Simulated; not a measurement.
# PbO6Li8, PBE: a self-consistent calculation at fixed positions

Program: an electronic-structure code (development build), plane waves with its own PAW datasets. The cell is strained, with displaced atoms. It was generated, and needn't be a real material.

## Input

Lengths are in Å, energies in eV and positions fractional. Keys for the starting density, mixing and convergence are left out.

```yaml
crystal:
  lattice:
    - [5.628733, 0.134214, 0.052577]
    - [-2.698134, 4.995941, -0.089881]
    - [-0.02807, -3.44438, 5.166789]
  atoms:
    - { symbol: Pb, position: [0.989639, 0.962025, 0.980321] }
    - { symbol: O, position: [0.392681, 0.125765, 0.238203] }
    - { symbol: O, position: [0.072181, 0.448911, 0.227336] }
    - { symbol: O, position: [0.738789, 0.894972, 0.261506] }
    - { symbol: O, position: [0.604376, 0.857363, 0.77863] }
    - { symbol: O, position: [0.903326, 0.524376, 0.772042] }
    - { symbol: O, position: [0.230908, 0.144598, 0.734521] }
    - { symbol: Li, position: [0.373698, 0.705211, 0.040221] }
    - { symbol: Li, position: [0.663568, 0.31636, 0.958337] }
    - { symbol: Li, position: [0.46965, 0.586411, 0.351111] }
    - { symbol: Li, position: [0.738937, 0.22347, 0.336806] }
    - { symbol: Li, position: [0.107628, 0.87528, 0.354236] }
    - { symbol: Li, position: [0.499848, 0.421219, 0.662111] }
    - { symbol: Li, position: [0.240951, 0.747096, 0.645126] }
    - { symbol: Li, position: [0.885316, 0.11858, 0.654478] }
kpoints:
  mp_grid: { grid: [4, 4, 4], shift: [0.5, 0.5, 0.5] }
magnetization:
  spin_polarized: false
scf:
  occupations: { method: methfessel_paxton, width: 0.0479 }
  lower_state_search: "off"
hamiltonian:
  pseudopotentials: { kind: paw }
  xc: pbe
basis:
  ecutwfc: 420
```

## Result

- Free energy: -16957.5470 eV per cell, -1130.5031 eV per atom (its zero depends on the PAW datasets)
- Energy extrapolated to zero smearing: -16957.5470 eV per cell
- Valence electrons: 74
- k-points at the start of the run: 32
- Spin: not polarised

Electrons near each atom are the smooth valence density's integral over a sphere (radii in Å: Pb 1.40, O 0.95, Li 1.40). The spheres may overlap, only waves up to 11 Å⁻¹ are summed, and the values aren't ionic charges.

| Atom | Electrons |
|---|---|
| Pb 1 | 12.36 |
| O 2 | 5.66 |
| O 3 | 5.63 |
| O 4 | 5.69 |
| O 5 | 5.69 |
| O 6 | 5.73 |
| O 7 | 5.65 |
| Li 8 | 3.26 |
| Li 9 | 2.91 |
| Li 10 | 3.26 |
| Li 11 | 4.61 |
| Li 12 | 3.47 |
| Li 13 | 3.66 |
| Li 14 | 3.48 |
| Li 15 | 3.62 |

Long-wave Fourier components of the smooth valence density, as its integral over the cell times exp(-iG·r), in electrons:

| h k l | d, Å | Re | Im |
|---|---|---|---|
| 0 0 1 | 5.122 | 9.14 | 1.19 |
| 0 1 -1 | 4.843 | 8.91 | 3.55 |
| 1 0 0 | 4.775 | 7.52 | 1.29 |
| 1 -1 0 | 4.560 | 6.43 | 0.83 |
| 1 0 -1 | 4.192 | 8.80 | -0.04 |
| 0 1 0 | 4.174 | 11.9 | 1.07 |
| 1 -1 1 | 4.138 | 9.45 | 2.37 |
| 0 1 -2 | 3.099 | 5.38 | 1.42 |
| 1 0 1 | 3.057 | 4.74 | 3.23 |
| 1 -1 -1 | 2.961 | 0.52 | -3.93 |
| 1 1 -1 | 2.954 | -7.10 | -0.53 |
| 1 -2 1 | 2.833 | -8.18 | -0.82 |
| 2 -1 0 | 2.812 | -7.43 | -3.83 |
| 1 -1 2 | 2.627 | 6.61 | -1.19 |

This state isn't known to be the ground state.
